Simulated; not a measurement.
# ReF2, r2SCAN50: a self-consistent calculation at fixed positions

Program: an electronic-structure code (development build), plane waves with its own PAW datasets. The system is an isolated atom, molecule or cluster in a periodic box.

## Input

Lengths are in Å, energies in eV and positions fractional. Keys for the starting density, mixing and convergence are left out.

```yaml
crystal:
  lattice:
    - [11.527158, 0.0, 0.0]
    - [0.0, 13.089098, 0.0]
    - [0.0, 0.0, 11.201053]
  atoms:
    - { symbol: Re, position: [0.505079627, 0.496120174, 0.496729724], spin: 2 }
    - { symbol: F, position: [0.57056588, 0.621810863, 0.558063427] }
    - { symbol: F, position: [0.42943412, 0.378189137, 0.441936573] }
kpoints:
  mp_grid: { grid: [1, 1, 1], shift: [0, 0, 0] }
magnetization:
  spin_polarized: true
scf:
  occupations: { method: fermi_dirac }
hamiltonian:
  pseudopotentials: { kind: paw }
  xc: r2scan50
total_charge: 1
basis:
  ecutwfc: 500
```

## Result

- Free energy: -12478.9054 eV per cell, -4159.6351 eV per atom (its zero depends on the PAW datasets)
- Energy extrapolated to zero smearing: -12478.9054 eV per cell
- Valence electrons: 28
- k-points at the start of the run: 1
- Spin: collinear
- Total spin moment of the cell: about 4.0 μB

Electrons near each atom are the smooth valence density's integral over a sphere (radii in Å: Re 1.40, F 0.96). The spheres may overlap, only waves up to 11 Å⁻¹ are summed, and the values aren't ionic charges. The spin moments are the program's own, from other spheres that don't overlap.

| Atom | Electrons | Spin moment, μB |
|---|---|---|
| Re 1 | 13.05 | 1.72 |
| F 2 | 6.70 | -0.02 |
| F 3 | 6.73 | 0.00 |

Long-wave Fourier components of the smooth valence density, as its integral over the cell times exp(-iG·r), in electrons:

| h k l | d, Å | Re | Im |
|---|---|---|---|
| 0 1 0 | 13.089 | -23.4 | -0.30 |
| 1 0 0 | 11.527 | -25.8 | 0.42 |
| 0 0 1 | 11.201 | -26.2 | -0.26 |
| 1 1 0 | 8.651 | 17.6 | -0.12 |
| 1 -1 0 | 8.651 | 25.9 | -0.70 |
| 0 1 1 | 8.510 | 18.5 | 0.54 |
| 0 1 -1 | 8.510 | 25.5 | 0.04 |
| 1 0 1 | 8.033 | 22.1 | -0.16 |
| 1 0 -1 | 8.033 | 26.4 | -0.65 |
| 1 1 1 | 6.847 | -12.1 | -0.13 |
| 1 1 -1 | 6.847 | -21.2 | 0.35 |
| 1 -1 1 | 6.847 | -25.8 | 0.43 |
| 1 -1 -1 | 6.847 | -22.7 | 0.91 |
| 0 2 0 | 6.545 | 12.5 | 0.56 |

This state isn't known to be the ground state.
